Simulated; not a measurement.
# NaRhRb2F6, PBEsol: a self-consistent calculation at fixed positions

Program: an electronic-structure code (development build), plane waves with its own PAW datasets. The cell is strained, with displaced atoms. It was generated, and needn't be a real material.

## Input

Lengths are in Å, energies in eV and positions fractional. Keys for the starting density, mixing and convergence are left out.

```yaml
crystal:
  lattice:
    - [0.068407, 4.322712, 4.28192]
    - [4.387763, 0.031412, 4.318915]
    - [4.357865, 4.329808, 0.06131]
  atoms:
    - { symbol: Na, position: [0.500073, 0.496808, 0.498027] }
    - { symbol: Rh, position: [0.997828, 0.003142, 0.997533] }
    - { symbol: Rb, position: [0.247395, 0.250091, 0.246675] }
    - { symbol: Rb, position: [0.748018, 0.761598, 0.741463] }
    - { symbol: F, position: [0.764457, 0.235211, 0.239942] }
    - { symbol: F, position: [0.22725, 0.769899, 0.240948] }
    - { symbol: F, position: [0.234858, 0.760445, 0.769364] }
    - { symbol: F, position: [0.767881, 0.235424, 0.764063] }
    - { symbol: F, position: [0.23367, 0.241908, 0.762383] }
    - { symbol: F, position: [0.769435, 0.765016, 0.239752] }
kpoints:
  mp_grid: { grid: [4, 4, 4], shift: [0.5, 0.0, 0.0] }
magnetization:
  spin_polarized: false
scf:
  occupations: { method: fermi_dirac, width: 0.1319 }
  lower_state_search: "off"
hamiltonian:
  pseudopotentials: { kind: paw }
  xc: pbesol
basis:
  ecutwfc: 420
```

## Result

- Free energy: -19058.1457 eV per cell, -1905.8146 eV per atom (its zero depends on the PAW datasets)
- Energy extrapolated to zero smearing: -19058.1429 eV per cell
- Valence electrons: 86
- k-points at the start of the run: 32
- Spin: not polarised

Electrons near each atom are the smooth valence density's integral over a sphere (radii in Å: Na 1.40, Rh 1.40, Rb 1.40, F 0.96). The spheres may overlap, only waves up to 11 Å⁻¹ are summed, and the values aren't ionic charges.

| Atom | Electrons |
|---|---|
| Na 1 | 8.41 |
| Rh 2 | 16.42 |
| Rb 3 | 7.45 |
| Rb 4 | 7.45 |
| F 5 | 6.67 |
| F 6 | 6.67 |
| F 7 | 6.66 |
| F 8 | 6.68 |
| F 9 | 6.68 |
| F 10 | 6.68 |

Long-wave Fourier components of the smooth valence density, as its integral over the cell times exp(-iG·r), in electrons:

| h k l | d, Å | Re | Im |
|---|---|---|---|
| 1 1 1 | 5.034 | 9.59 | -0.23 |
| 0 1 0 | 4.986 | 9.99 | -0.48 |
| 0 0 1 | 4.939 | 8.95 | 0.05 |
| 1 0 0 | 4.929 | 10.4 | 0.19 |
| 0 1 1 | 4.338 | 21.5 | -0.39 |
| 1 0 1 | 4.310 | 21.6 | -0.69 |
| 1 1 0 | 4.269 | 21.5 | 0.90 |
| 1 2 1 | 3.078 | 15.2 | 0.33 |
| 1 1 2 | 3.071 | 15.2 | 1.35 |
| 1 -1 0 | 3.044 | 15.2 | 0.56 |
| 2 1 1 | 3.042 | 15.3 | 1.12 |
| 0 1 -1 | 3.025 | 14.9 | -0.30 |
| 1 0 -1 | 3.009 | 14.9 | -0.26 |
| 1 2 2 | 2.635 | 2.62 | -0.39 |

This state isn't known to be the ground state.
